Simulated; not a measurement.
# P10Gd2, PBE +U: a self-consistent calculation at fixed positions

Program: an electronic-structure code (development build), plane waves with its own PAW datasets. The cell is a slab in vacuum. It was generated, and needn't be a real material.

## Input

Lengths are in Å, energies in eV and positions fractional. Keys for the starting density, mixing and convergence are left out.

```yaml
crystal:
  lattice:
    - [4.885511, 0.0, 0.0]
    - [-1.27862, -5.284714, 0.0]
    - [0.0, 0.0, 24.97062971]
  atoms:
    - { symbol: P, position: [0.237164, 0.962215, 0.65471658] }
    - { symbol: P, position: [0.693803, 0.121442, 0.46547668] }
    - { symbol: P, position: [0.379497, 0.053143, 0.40093969] }
    - { symbol: P, position: [0.585223, 0.000157, 0.59739017] }
    - { symbol: P, position: [0.613261, 0.947185, 0.34039991] }
    - { symbol: P, position: [0.37517, 0.058836, 0.52291826] }
    - { symbol: P, position: [0.253867, 0.400758, 0.38004687] }
    - { symbol: P, position: [0.704862, 0.636347, 0.57187251] }
    - { symbol: P, position: [0.715155, 0.606892, 0.36131615] }
    - { symbol: P, position: [0.278376, 0.450572, 0.54708205] }
    - { symbol: Gd, position: [0.979446, 0.400994, 0.6596001], spin: 7.0 }
    - { symbol: Gd, position: [0.974095, 0.669529, 0.46559088], spin: -7.0 }
kpoints:
  mp_grid: { grid: [4, 4, 1], shift: [0.0, 0.0, 0.0] }
magnetization:
  spin_polarized: true
scf:
  occupations: { method: fermi_dirac }
hamiltonian:
  pseudopotentials: { kind: paw }
  xc: pbe
  hubbard:
    sites: [{ species: Gd, l: f, u_eff: 5.82 }]
    projectors: all-electron-ortho-atomic
efield:
  axis: 3
  dipole_correction: true
  amplitude: 0.045
basis:
  ecutwfc: 420
```

## Result

- Free energy: -26223.1351 eV per cell, -2185.2613 eV per atom (its zero depends on the PAW datasets)
- Energy extrapolated to zero smearing: -26223.0734 eV per cell
- Valence electrons: 86
- k-points at the start of the run: 10
- Spin: collinear
- Total spin moment of the cell: about -0.1 μB

Electrons near each atom are the smooth valence density's integral over a sphere (radii in Å: P 1.39, Gd 1.40). The spheres may overlap, only waves up to 11 Å⁻¹ are summed, and the values aren't ionic charges. The spin moments are the program's own, from other spheres that don't overlap.

| Atom | Electrons | Spin moment, μB |
|---|---|---|
| P 1 | 4.45 | -0.04 |
| P 2 | 4.83 | 0.01 |
| P 3 | 5.05 | 0.00 |
| P 4 | 4.80 | -0.01 |
| P 5 | 4.74 | -0.01 |
| P 6 | 4.91 | 0.00 |
| P 7 | 4.47 | 0.00 |
| P 8 | 4.64 | -0.01 |
| P 9 | 4.61 | -0.01 |
| P 10 | 4.57 | -0.01 |
| Gd 11 | 15.55 | 7.09 |
| Gd 12 | 15.65 | -7.05 |

Long-wave Fourier components of the smooth valence density, as its integral over the cell times exp(-iG·r), in electrons:

| h k l | d, Å | Re | Im |
|---|---|---|---|
| 0 0 1 | 24.971 | -66.1 | 7.11 |
| 0 0 2 | 12.485 | 22.9 | -4.94 |
| 0 0 3 | 8.323 | 9.61 | -5.79 |
| 0 0 4 | 6.243 | -12.8 | 15.5 |
| 0 1 0 | 5.285 | -10.3 | 3.14 |
| 0 1 1 | 5.170 | 15.5 | -11.5 |
| 0 1 -1 | 5.170 | -1.10 | 0.35 |
| 0 0 5 | 4.994 | -3.81 | -15.7 |
| 0 1 2 | 4.867 | -10.3 | 15.7 |
| 0 1 -2 | 4.867 | 9.17 | 5.03 |
| 1 0 0 | 4.748 | 14.2 | 2.73 |
| 1 0 1 | 4.665 | -7.90 | 8.37 |
| 1 0 -1 | 4.665 | -12.3 | -12.5 |
| 0 1 3 | 4.461 | 0.74 | -10.9 |

This state isn't known to be the ground state.
